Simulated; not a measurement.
# S4N4C4Ca2, PBE: a self-consistent calculation at fixed positions

Program: an electronic-structure code (development build), plane waves with its own PAW datasets. The cell is a slab in vacuum. It was generated, and needn't be a real material.

## Input

Lengths are in Å, energies in eV and positions fractional. Keys for the starting density, mixing and convergence are left out.

```yaml
crystal:
  lattice:
    - [5.862179, 0.0, 0.0]
    - [-0.03463, -7.967008, 0.0]
    - [0.0, 0.0, 20.50630064]
  atoms:
    - { symbol: S, position: [0.94042, 0.330845, 0.51575293] }
    - { symbol: S, position: [0.492938, 0.172733, 0.62120783] }
    - { symbol: S, position: [0.569621, 0.672947, 0.58702634] }
    - { symbol: S, position: [0.02611, 0.825637, 0.48300775] }
    - { symbol: "N", position: [0.791436, 0.546032, 0.37879217] }
    - { symbol: "N", position: [0.006965, 0.946005, 0.61471753] }
    - { symbol: "N", position: [0.351491, 0.456582, 0.46101674] }
    - { symbol: "N", position: [0.518574, 0.051058, 0.48751803] }
    - { symbol: C, position: [0.327327, 0.601332, 0.61897486] }
    - { symbol: C, position: [0.011856, 0.907161, 0.556754] }
    - { symbol: C, position: [0.190658, 0.395082, 0.486057] }
    - { symbol: C, position: [0.495694, 0.105057, 0.54533327] }
    - { symbol: Ca, position: [0.635313, 0.252473, 0.39392943] }
    - { symbol: Ca, position: [0.520979, 0.759103, 0.44622766] }
kpoints:
  mp_grid: { grid: [3, 3, 1], shift: [0.0, 0.0, 0.0] }
magnetization:
  spin_polarized: false
scf:
  occupations: { method: fermi_dirac }
hamiltonian:
  pseudopotentials: { kind: paw }
  xc: pbe
basis:
  ecutwfc: 420
efield:
  axis: 3
  dipole_correction: true
```

## Result

- Free energy: -9774.2225 eV per cell, -698.1588 eV per atom (its zero depends on the PAW datasets)
- Energy extrapolated to zero smearing: -9774.0539 eV per cell
- Valence electrons: 80
- k-points at the start of the run: 5
- Spin: not polarised

Electrons near each atom are the smooth valence density's integral over a sphere (radii in Å: S 1.32, N 1.02, C 1.06, Ca 1.40). The spheres may overlap, only waves up to 11 Å⁻¹ are summed, and the values aren't ionic charges.

| Atom | Electrons |
|---|---|
| S 1 | 5.51 |
| S 2 | 5.48 |
| S 3 | 5.47 |
| S 4 | 5.63 |
| N 5 | 4.30 |
| N 6 | 5.05 |
| N 7 | 5.31 |
| N 8 | 5.15 |
| C 9 | 3.41 |
| C 10 | 4.65 |
| C 11 | 4.76 |
| C 12 | 4.46 |
| Ca 13 | 8.32 |
| Ca 14 | 8.32 |

Long-wave Fourier components of the smooth valence density, as the integral over the cell of the density times exp(-iG·r), in electrons:

| h k l | d, Å | Re | Im |
|---|---|---|---|
| 0 0 1 | 20.506 | -69.4 | 1.06 |
| 0 0 2 | 10.253 | 43.3 | -0.31 |
| 0 1 0 | 7.967 | -0.15 | 0.14 |
| 0 1 1 | 7.426 | -3.24 | 6.57 |
| 0 1 -1 | 7.426 | 2.37 | -7.82 |
| 0 0 3 | 6.835 | -14.8 | -2.65 |
| 0 1 2 | 6.291 | 5.68 | -9.15 |
| 0 1 -2 | 6.291 | -2.18 | 12.4 |
| 1 0 0 | 5.862 | -14.5 | 4.61 |
| 1 0 1 | 5.636 | 19.4 | -0.16 |
| 1 0 -1 | 5.636 | 4.91 | -5.24 |
| 0 1 3 | 5.188 | -5.21 | 7.44 |
| 0 1 -3 | 5.188 | -0.38 | -11.5 |
| 0 0 4 | 5.127 | -4.18 | 6.43 |

This state isn't known to be the ground state.
